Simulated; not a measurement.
# O8Bi4Li4, PBE: a self-consistent calculation at fixed positions

Program: an electronic-structure code (development build), plane waves with its own PAW datasets. The cell matches entry 1537421 of the Crystallography Open Database, at 0.977 times its volume per atom.

## Input

Lengths are in Å, energies in eV and positions fractional. Keys for the starting density, mixing and convergence are left out.

```yaml
crystal:
  lattice:
    - [0.0, 0.0, 4.939352]
    - [0.0, -5.148714, 0.0]
    - [8.919212, 2.574357, -2.469676]
  atoms:
    - { symbol: O, position: [0.088, 0.319, 0.176] }
    - { symbol: O, position: [0.912, 0.681, 0.824] }
    - { symbol: O, position: [0.588, 0.857, 0.176] }
    - { symbol: O, position: [0.412, 0.143, 0.824] }
    - { symbol: O, position: [0.211, 0.95, 0.422] }
    - { symbol: O, position: [0.789, 0.05, 0.578] }
    - { symbol: O, position: [0.711, 0.472, 0.422] }
    - { symbol: O, position: [0.289, 0.528, 0.578] }
    - { symbol: Bi, position: [0.0893, 0.8582, 0.1786] }
    - { symbol: Bi, position: [0.9107, 0.1418, 0.8214] }
    - { symbol: Bi, position: [0.5893, 0.3204, 0.1786] }
    - { symbol: Bi, position: [0.4107, 0.6796, 0.8214] }
    - { symbol: Li, position: [0.5, 0.25, 0.5] }
    - { symbol: Li, position: [0.0, 0.75, 0.5] }
    - { symbol: Li, position: [0.5, 0.75, 0.5] }
    - { symbol: Li, position: [0.0, 0.25, 0.5] }
kpoints:
  mp_grid: { grid: [4, 4, 2], shift: [0.0, 0.0, 0.5] }
magnetization:
  spin_polarized: false
scf:
  occupations: { method: fermi_dirac }
  lower_state_search: "off"
hamiltonian:
  pseudopotentials: { kind: paw }
  xc: pbe
basis:
  ecutwfc: 420
```

## Result

- Free energy: -54946.6364 eV per cell, -3434.1648 eV per atom (its zero depends on the PAW datasets)
- Energy extrapolated to zero smearing: -54946.6350 eV per cell
- Valence electrons: 120
- k-points at the start of the run: 16
- Spin: not polarised

Electrons near each atom are the smooth valence density's integral over a sphere (radii in Å: O 0.95, Bi 1.40, Li 1.40). The spheres may overlap, only waves up to 11 Å⁻¹ are summed, and the values aren't ionic charges.

| Atom | Electrons |
|---|---|
| O 1 | 5.53 |
| O 2 | 5.53 |
| O 3 | 5.53 |
| O 4 | 5.53 |
| O 5 | 5.66 |
| O 6 | 5.66 |
| O 7 | 5.66 |
| O 8 | 5.66 |
| Bi 9 | 12.64 |
| Bi 10 | 12.64 |
| Bi 11 | 12.64 |
| Bi 12 | 12.64 |
| Li 13 | 4.05 |
| Li 14 | 4.05 |
| Li 15 | 4.05 |
| Li 16 | 4.05 |

Long-wave Fourier components of the smooth valence density, as its integral over the cell times exp(-iG·r), in electrons:

| h k l | d, Å | Re | Im |
|---|---|---|---|
| 0 0 1 | 8.919 | 2.21 | 0.00 |
| 0 1 0 | 4.947 | 6.35 | 0.00 |
| 0 1 -1 | 4.947 | 6.35 | 0.00 |
| 0 0 2 | 4.460 | -17.9 | 0.00 |
| 0 1 1 | 3.892 | 0.29 | 0.00 |
| 0 1 -2 | 3.892 | 0.29 | 0.00 |
| 1 1 0 | 3.310 | 22.9 | 0.00 |
| 1 1 -2 | 3.310 | -22.9 | 0.00 |
| 1 -1 1 | 3.310 | -22.9 | 0.00 |
| 1 -1 -1 | 3.310 | 22.9 | 0.00 |
| 0 0 3 | 2.973 | -57.0 | 0.00 |
| 0 1 2 | 2.933 | -6.57 | 0.00 |
| 0 1 -3 | 2.933 | -6.57 | 0.00 |
| 1 1 1 | 2.784 | -5.32 | 0.00 |

This state isn't known to be the ground state.
